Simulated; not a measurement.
# Tm4S6, LDA: a self-consistent calculation at fixed positions

Program: an electronic-structure code (development build), plane waves with its own PAW datasets. The cell is a known structure type with other elements put in, at an estimated volume. It was generated, and needn't be a real material.

## Input

Lengths are in Å, energies in eV and positions fractional. Keys for the starting density, mixing and convergence are left out.

```yaml
crystal:
  lattice:
    - [3.433753, 4.657577, 0.0]
    - [3.433753, -4.657577, 0.0]
    - [0.0, 0.0, -7.0216]
  atoms:
    - { symbol: Tm, position: [0.5732, 0.4268, 0.1629] }
    - { symbol: Tm, position: [0.4268, 0.5732, 0.6629] }
    - { symbol: S, position: [0.0663, 0.3873, 0.0] }
    - { symbol: S, position: [0.9337, 0.6127, 0.5] }
    - { symbol: S, position: [0.6127, 0.9337, 0.0] }
    - { symbol: S, position: [0.3873, 0.0663, 0.5] }
    - { symbol: S, position: [0.7941, 0.2059, 0.8423] }
    - { symbol: S, position: [0.2059, 0.7941, 0.3423] }
    - { symbol: Tm, position: [0.1057, 0.8943, 0.8855] }
    - { symbol: Tm, position: [0.8943, 0.1057, 0.3855] }
kpoints:
  mp_grid: { grid: [3, 3, 3], shift: [0.0, 0.0, 0.0] }
magnetization:
  spin_polarized: false
scf:
  occupations: { method: fermi_dirac }
  lower_state_search: "off"
hamiltonian:
  pseudopotentials: { kind: paw }
  xc: lda
basis:
  ecutwfc: 420
```

## Result

- Free energy: -55952.4835 eV per cell, -5595.2484 eV per atom (its zero depends on the PAW datasets)
- Energy extrapolated to zero smearing: -55951.8363 eV per cell
- Valence electrons: 128
- k-points at the start of the run: 8
- Spin: not polarised

Electrons near each atom are the smooth valence density's integral over a sphere (radii in Å: Tm 1.40, S 1.32). The spheres may overlap, only waves up to 11 Å⁻¹ are summed, and the values aren't ionic charges.

| Atom | Electrons |
|---|---|
| Tm 1 | 20.87 |
| Tm 2 | 20.87 |
| S 3 | 5.60 |
| S 4 | 5.60 |
| S 5 | 5.60 |
| S 6 | 5.60 |
| S 7 | 5.88 |
| S 8 | 5.88 |
| Tm 9 | 20.88 |
| Tm 10 | 20.88 |

Long-wave Fourier components of the smooth valence density, as its integral over the cell times exp(-iG·r), in electrons:

| h k l | d, Å | Re | Im |
|---|---|---|---|
| 0 1 0 | 5.528 | -0.39 | 0.00 |
| 1 0 0 | 5.528 | -0.39 | 0.00 |
| 1 -1 0 | 4.658 | 17.9 | 0.00 |
| 0 1 1 | 4.343 | -23.0 | 2.58 |
| 0 1 -1 | 4.343 | 23.0 | 2.58 |
| 1 0 1 | 4.343 | 23.0 | -2.58 |
| 1 0 -1 | 4.343 | -23.0 | -2.58 |
| 1 -1 1 | 3.881 | -4.56 | -25.8 |
| 1 -1 -1 | 3.881 | 4.56 | -25.8 |
| 0 0 2 | 3.511 | -0.73 | 9.39 |
| 1 1 0 | 3.434 | 62.0 | 0.00 |
| 0 1 2 | 2.964 | 16.4 | 50.8 |
| 0 1 -2 | 2.964 | 16.4 | -50.8 |
| 1 0 2 | 2.964 | 16.4 | 50.8 |

This state isn't known to be the ground state.
